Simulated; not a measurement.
# Te8Au2Ag2, PBE: a self-consistent calculation at fixed positions

Program: an electronic-structure code (development build), plane waves with its own PAW datasets. The cell is a slab in vacuum. It was generated, and needn't be a real material.

## Input

Lengths are in Å, energies in eV and positions fractional. Keys for the starting density, mixing and convergence are left out.

```yaml
crystal:
  lattice:
    - [9.990509, 0.0, 0.0]
    - [1.068766, -9.86342, 0.0]
    - [0.0, 0.0, 11.795605]
  atoms:
    - { symbol: Te, position: [0.894188, 0.846199, 0.167552] }
    - { symbol: Te, position: [0.311258, 0.987321, 0.260647] }
    - { symbol: Te, position: [0.829435, 0.473029, 0.267778] }
    - { symbol: Te, position: [0.382037, 0.317007, 0.147609] }
    - { symbol: Au, position: [0.94733, 0.034937, 0.041193] }
    - { symbol: Au, position: [0.441293, 0.52458, 0.055747] }
    - { symbol: Ag, position: [0.126266, 0.381128, 0.179789] }
    - { symbol: Ag, position: [0.579782, 0.885213, 0.224891] }
    - { symbol: Te, position: [0.042219, 0.155123, 0.236484] }
    - { symbol: Te, position: [0.177847, 0.623956, 0.09963] }
    - { symbol: Te, position: [0.673423, 0.156806, 0.139667] }
    - { symbol: Te, position: [0.72927, 0.485637, 0.017218] }
kpoints:
  mp_grid: { grid: [2, 2, 1], shift: [0.5, 0.0, 0.0] }
magnetization:
  spin_polarized: false
scf:
  occupations: { method: fermi_dirac }
  lower_state_search: "off"
hamiltonian:
  pseudopotentials: { kind: paw }
  xc: pbe
basis:
  ecutwfc: 420
```

## Result

- Free energy: -97312.8367 eV per cell, -8109.4031 eV per atom (its zero depends on the PAW datasets)
- Energy extrapolated to zero smearing: -97312.6327 eV per cell
- Valence electrons: 204
- k-points at the start of the run: 2
- Spin: not polarised

Electrons near each atom are the smooth valence density's integral over a sphere (radii in Å: Te 1.40, Au 1.40, Ag 1.40). The spheres may overlap, only waves up to 11 Å⁻¹ are summed, and the values aren't ionic charges.

| Atom | Electrons |
|---|---|
| Te 1 | 13.98 |
| Te 2 | 13.94 |
| Te 3 | 13.85 |
| Te 4 | 14.09 |
| Au 5 | 17.77 |
| Au 6 | 17.82 |
| Ag 7 | 18.14 |
| Ag 8 | 17.82 |
| Te 9 | 13.97 |
| Te 10 | 13.98 |
| Te 11 | 13.85 |
| Te 12 | 13.87 |

Long-wave Fourier components of the smooth valence density, as its integral over the cell times exp(-iG·r), in electrons:

| h k l | d, Å | Re | Im |
|---|---|---|---|
| 0 0 1 | 11.796 | 98.5 | -140 |
| 1 0 0 | 9.932 | 11.5 | 4.17 |
| 0 1 0 | 9.863 | -6.21 | -20.0 |
| 1 0 1 | 7.598 | -2.01 | -4.43 |
| 1 0 -1 | 7.598 | 7.09 | 14.8 |
| 0 1 1 | 7.567 | -35.2 | -17.1 |
| 0 1 -1 | 7.567 | -2.67 | 1.11 |
| 1 1 0 | 7.409 | 4.51 | 2.12 |
| 1 -1 0 | 6.650 | 17.9 | 18.6 |
| 1 1 1 | 6.274 | 28.1 | 48.0 |
| 1 1 -1 | 6.274 | 32.9 | 3.78 |
| 0 0 2 | 5.898 | -35.4 | -88.5 |
| 1 -1 1 | 5.793 | 39.7 | 12.8 |
| 1 -1 -1 | 5.793 | 7.10 | 15.9 |

This state isn't known to be the ground state.
